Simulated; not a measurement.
# BeCl, a composed functional: a self-consistent calculation at fixed positions

Program: an electronic-structure code (development build), plane waves with its own PAW datasets. The cell is a known structure type with other elements put in, at an estimated volume. It was generated, and needn't be a real material.

## Input

Lengths are in Å, energies in eV and positions fractional. Keys for the starting density, mixing and convergence are left out.

```yaml
crystal:
  lattice:
    - [3.291739, 0.0, 0.0]
    - [0.0, 3.291739, 0.0]
    - [0.0, 0.0, 3.291739]
  atoms:
    - { symbol: Be, position: [0.0, 0.0, 0.0] }
    - { symbol: Cl, position: [0.5, 0.5, 0.5] }
kpoints:
  mp_grid: { grid: [6, 6, 6], shift: [0.5, 0.5, 0.5] }
magnetization:
  spin_polarized: false
scf:
  occupations: { method: fermi_dirac }
  lower_state_search: "off"
hamiltonian:
  pseudopotentials: { kind: paw }
  xc: { exchange: { b88: 0.75, rpw86: 0.25 }, correlation: vwn5 }
basis:
  ecutwfc: 420
```

## Result

- Free energy: -1199.7383 eV per cell, -599.8692 eV per atom (its zero depends on the PAW datasets)
- Energy extrapolated to zero smearing: -1199.7125 eV per cell
- Valence electrons: 9
- k-points at the start of the run: 10
- Spin: not polarised

Electrons near each atom are the smooth valence density's integral over a sphere (radii in Å: Be 1.31, Cl 1.28). The spheres may overlap, only waves up to 11 Å⁻¹ are summed, and the values aren't ionic charges.

| Atom | Electrons |
|---|---|
| Be 1 | 1.07 |
| Cl 2 | 6.19 |

Long-wave Fourier components of the smooth valence density, as its integral over the cell times exp(-iG·r), in electrons:

| h k l | d, Å | Re | Im |
|---|---|---|---|
| 0 0 1 | 3.292 | -3.47 | 0.00 |
| 0 1 0 | 3.292 | -3.47 | 0.00 |
| 1 0 0 | 3.292 | -3.47 | 0.00 |
| 0 1 1 | 2.328 | 2.30 | 0.00 |
| 0 1 -1 | 2.328 | 2.30 | 0.00 |
| 1 0 1 | 2.328 | 2.30 | 0.00 |
| 1 0 -1 | 2.328 | 2.30 | 0.00 |
| 1 1 0 | 2.328 | 2.30 | 0.00 |
| 1 -1 0 | 2.328 | 2.30 | 0.00 |
| 1 1 1 | 1.901 | -1.16 | 0.00 |
| 1 1 -1 | 1.901 | -1.16 | 0.00 |
| 1 -1 1 | 1.901 | -1.16 | 0.00 |
| 1 -1 -1 | 1.901 | -1.16 | 0.00 |
| 0 0 2 | 1.646 | 0.47 | 0.00 |

This state isn't known to be the ground state.
